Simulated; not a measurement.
# Sn, a composed functional: a self-consistent calculation at fixed positions

Program: an electronic-structure code (development build), plane waves with its own PAW datasets. The system is an isolated atom, molecule or cluster in a periodic box.

## Input

Lengths are in Å, energies in eV and positions fractional. Keys for the starting density, mixing and convergence are left out.

```yaml
crystal:
  lattice:
    - [9.980468, 0.0, 0.0]
    - [0.0, 10.175379, 0.0]
    - [0.0, 0.0, 10.339947]
  atoms:
    - { symbol: Sn, position: [0.5, 0.5, 0.5], spin: 2.0 }
kpoints:
  mp_grid: { grid: [1, 1, 1], shift: [0, 0, 0] }
magnetization:
  spin_polarized: true
scf:
  occupations: { method: fermi_dirac }
hamiltonian:
  pseudopotentials: { kind: paw }
  xc:
    exchange: pbe
    correlation: pbe
    exx: [{ coeff: 0.317, omega: 1.004 }, { coeff: 0.073 }]
basis:
  ecutwfc: 420
```

## Result

- Free energy: -6025.6275 eV per cell, -6025.6275 eV per atom (its zero depends on the PAW datasets)
- Energy extrapolated to zero smearing: -6025.5995 eV per cell
- Valence electrons: 14
- k-points at the start of the run: 1
- Spin: collinear
- Total spin moment of the cell: about 2.0 μB

Electrons near each atom are the smooth valence density's integral over a sphere (radii in Å: Sn 1.40). The spheres may overlap, only waves up to 11 Å⁻¹ are summed, and the values aren't ionic charges. The spin moments are the program's own, from other spheres that don't overlap.

| Atom | Electrons | Spin moment, μB |
|---|---|---|
| Sn 1 | 11.96 | 2.00 |

Long-wave Fourier components of the smooth valence density, as its integral over the cell times exp(-iG·r), in electrons:

| h k l | d, Å | Re | Im |
|---|---|---|---|
| 0 0 1 | 10.340 | -13.1 | 0.00 |
| 0 1 0 | 10.175 | -13.1 | 0.00 |
| 1 0 0 | 9.980 | -13.2 | 0.00 |
| 0 1 1 | 7.253 | 12.3 | 0.00 |
| 0 1 -1 | 7.253 | 12.3 | 0.00 |
| 1 0 1 | 7.181 | 12.5 | 0.00 |
| 1 0 -1 | 7.181 | 12.5 | 0.00 |
| 1 1 0 | 7.125 | 12.4 | 0.00 |
| 1 -1 0 | 7.125 | 12.4 | 0.00 |
| 1 1 1 | 5.867 | -11.7 | 0.00 |
| 1 1 -1 | 5.867 | -11.7 | 0.00 |
| 1 -1 1 | 5.867 | -11.7 | 0.00 |
| 1 -1 -1 | 5.867 | -11.7 | 0.00 |
| 0 0 2 | 5.170 | 11.1 | 0.00 |

This state isn't known to be the ground state.
